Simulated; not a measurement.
# Bi2Au4, r2SCAN: a self-consistent calculation at fixed positions

Program: an electronic-structure code (development build), plane waves with its own PAW datasets. The cell matches entry 9013900 of the Crystallography Open Database, at 1.025 times its volume per atom.

## Input

Lengths are in Å, energies in eV and positions fractional. Keys for the starting density, mixing and convergence are left out.

```yaml
crystal:
  lattice:
    - [0.0, 4.00366, 4.00366]
    - [4.00366, 0.0, 4.00366]
    - [4.00366, 4.00366, 0.0]
  atoms:
    - { symbol: Bi, position: [0.0, 0.0, 0.0] }
    - { symbol: Bi, position: [0.25, 0.25, 0.25] }
    - { symbol: Au, position: [0.625, 0.625, 0.625] }
    - { symbol: Au, position: [0.125, 0.625, 0.625] }
    - { symbol: Au, position: [0.625, 0.625, 0.125] }
    - { symbol: Au, position: [0.625, 0.125, 0.625] }
kpoints:
  mp_grid: { grid: [4, 4, 4], shift: [0.0, 0.0, 0.0] }
magnetization:
  spin_polarized: false
scf:
  occupations: { method: fermi_dirac, width: 0.0154 }
  lower_state_search: "off"
hamiltonian:
  pseudopotentials: { kind: paw }
  xc: r2scan
basis:
  ecutwfc: 500
```

## Result

- Free energy: -77476.1124 eV per cell, -12912.6854 eV per atom (its zero depends on the PAW datasets)
- Energy extrapolated to zero smearing: -77476.1119 eV per cell
- Valence electrons: 106
- k-points at the start of the run: 8
- Spin: not polarised

Electrons near each atom are the smooth valence density's integral over a sphere (radii in Å: Bi 1.40, Au 1.40). The spheres may overlap, only waves up to 11 Å⁻¹ are summed, and the values aren't ionic charges.

| Atom | Electrons |
|---|---|
| Bi 1 | 12.68 |
| Bi 2 | 12.68 |
| Au 3 | 17.88 |
| Au 4 | 17.88 |
| Au 5 | 17.88 |
| Au 6 | 17.88 |

Long-wave Fourier components of the smooth valence density, as its integral over the cell times exp(-iG·r), in electrons:

| h k l | d, Å | Re | Im |
|---|---|---|---|
| 0 0 1 | 4.623 | -10.6 | 10.6 |
| 0 1 0 | 4.623 | -10.6 | 10.6 |
| 1 0 0 | 4.623 | -10.6 | 10.6 |
| 1 1 1 | 4.623 | -10.6 | -10.6 |
| 0 1 -1 | 2.831 | 14.7 | 0.00 |
| 1 0 -1 | 2.831 | 14.7 | 0.00 |
| 1 1 2 | 2.831 | 14.7 | 0.00 |
| 1 2 1 | 2.831 | 14.7 | 0.00 |
| 1 -1 0 | 2.831 | 14.7 | 0.00 |
| 2 1 1 | 2.831 | 14.7 | 0.00 |
| 0 1 2 | 2.414 | 19.2 | 19.2 |
| 0 2 1 | 2.414 | 19.2 | 19.2 |
| 1 0 2 | 2.414 | 19.2 | 19.2 |
| 1 1 -1 | 2.414 | 19.2 | -19.2 |

This state isn't known to be the ground state.
